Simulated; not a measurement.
# LuZr4Se5O4, r2SCAN: a self-consistent calculation at fixed positions

Program: an electronic-structure code (development build), plane waves with its own PAW datasets. The cell is a known structure type with other elements put in, then strained and with its atoms displaced. It was generated, and needn't be a real material.

## Input

Lengths are in Å, energies in eV and positions fractional. Keys for the starting density, mixing and convergence are left out.

```yaml
crystal:
  lattice:
    - [0.043592, 3.819728, 0.019025]
    - [3.763945, 0.043592, 0.04452]
    - [1.703503, 1.84608, -17.156642]
  atoms:
    - { symbol: Lu, position: [0.531961, 0.552251, 0.990067] }
    - { symbol: Zr, position: [0.121372, 0.174143, 0.772641] }
    - { symbol: Zr, position: [0.860364, 0.869751, 0.21568] }
    - { symbol: Zr, position: [0.314734, 0.301406, 0.386555] }
    - { symbol: Zr, position: [0.720632, 0.660317, 0.623463] }
    - { symbol: Se, position: [0.993032, 0.037855, 0.00102] }
    - { symbol: Se, position: [0.209991, 0.24775, 0.559326] }
    - { symbol: Se, position: [0.776956, 0.758772, 0.453051] }
    - { symbol: Se, position: [0.415945, 0.391808, 0.150997] }
    - { symbol: Se, position: [0.50392, 0.559098, 0.844518] }
    - { symbol: O, position: [0.673689, 0.05225, 0.698083] }
    - { symbol: O, position: [0.200415, 0.688563, 0.698933] }
    - { symbol: O, position: [0.429975, 0.813525, 0.29908] }
    - { symbol: O, position: [0.844179, 0.38312, 0.298183] }
kpoints:
  mp_grid: { grid: [5, 5, 1], shift: [0.0, 0.5, 0.5] }
magnetization:
  spin_polarized: false
scf:
  occupations: { method: fermi_dirac }
  lower_state_search: "off"
hamiltonian:
  pseudopotentials: { kind: paw }
  xc: r2scan
basis:
  ecutwfc: 500
```

## Result

- Free energy: -61208.7861 eV per cell, -4372.0562 eV per atom (its zero depends on the PAW datasets)
- Energy extrapolated to zero smearing: -61208.7141 eV per cell
- Valence electrons: 177
- k-points at the start of the run: 13
- Spin: not polarised

Electrons near each atom are the smooth valence density's integral over a sphere (radii in Å: Lu 1.40, Zr 1.40, Se 1.40, O 0.95). The spheres may overlap, only waves up to 11 Å⁻¹ are summed, and the values aren't ionic charges.

| Atom | Electrons |
|---|---|
| Lu 1 | 23.10 |
| Zr 2 | 9.83 |
| Zr 3 | 9.78 |
| Zr 4 | 9.62 |
| Zr 5 | 9.94 |
| Se 6 | 15.36 |
| Se 7 | 15.23 |
| Se 8 | 15.16 |
| Se 9 | 15.22 |
| Se 10 | 15.35 |
| O 11 | 5.73 |
| O 12 | 5.71 |
| O 13 | 5.67 |
| O 14 | 5.64 |

Long-wave Fourier components of the smooth valence density, as its integral over the cell times exp(-iG·r), in electrons:

| h k l | d, Å | Re | Im |
|---|---|---|---|
| 0 0 1 | 17.184 | 8.19 | 3.46 |
| 0 0 2 | 8.592 | 14.6 | -1.32 |
| 0 0 3 | 5.728 | 13.2 | 2.86 |
| 0 0 4 | 4.296 | 21.8 | 6.49 |
| 1 0 0 | 3.800 | -21.4 | 1.38 |
| 1 0 1 | 3.792 | -13.2 | 0.53 |
| 0 1 0 | 3.750 | -23.4 | 2.32 |
| 0 1 1 | 3.731 | -14.7 | -0.79 |
| 1 0 -1 | 3.633 | -24.3 | 0.04 |
| 1 0 2 | 3.612 | -7.33 | -2.11 |
| 0 1 -1 | 3.600 | -12.0 | 1.85 |
| 0 1 2 | 3.550 | -16.3 | -3.73 |
| 0 0 5 | 3.437 | 35.9 | 4.26 |
| 1 0 -2 | 3.352 | 4.60 | 11.8 |

This state isn't known to be the ground state.
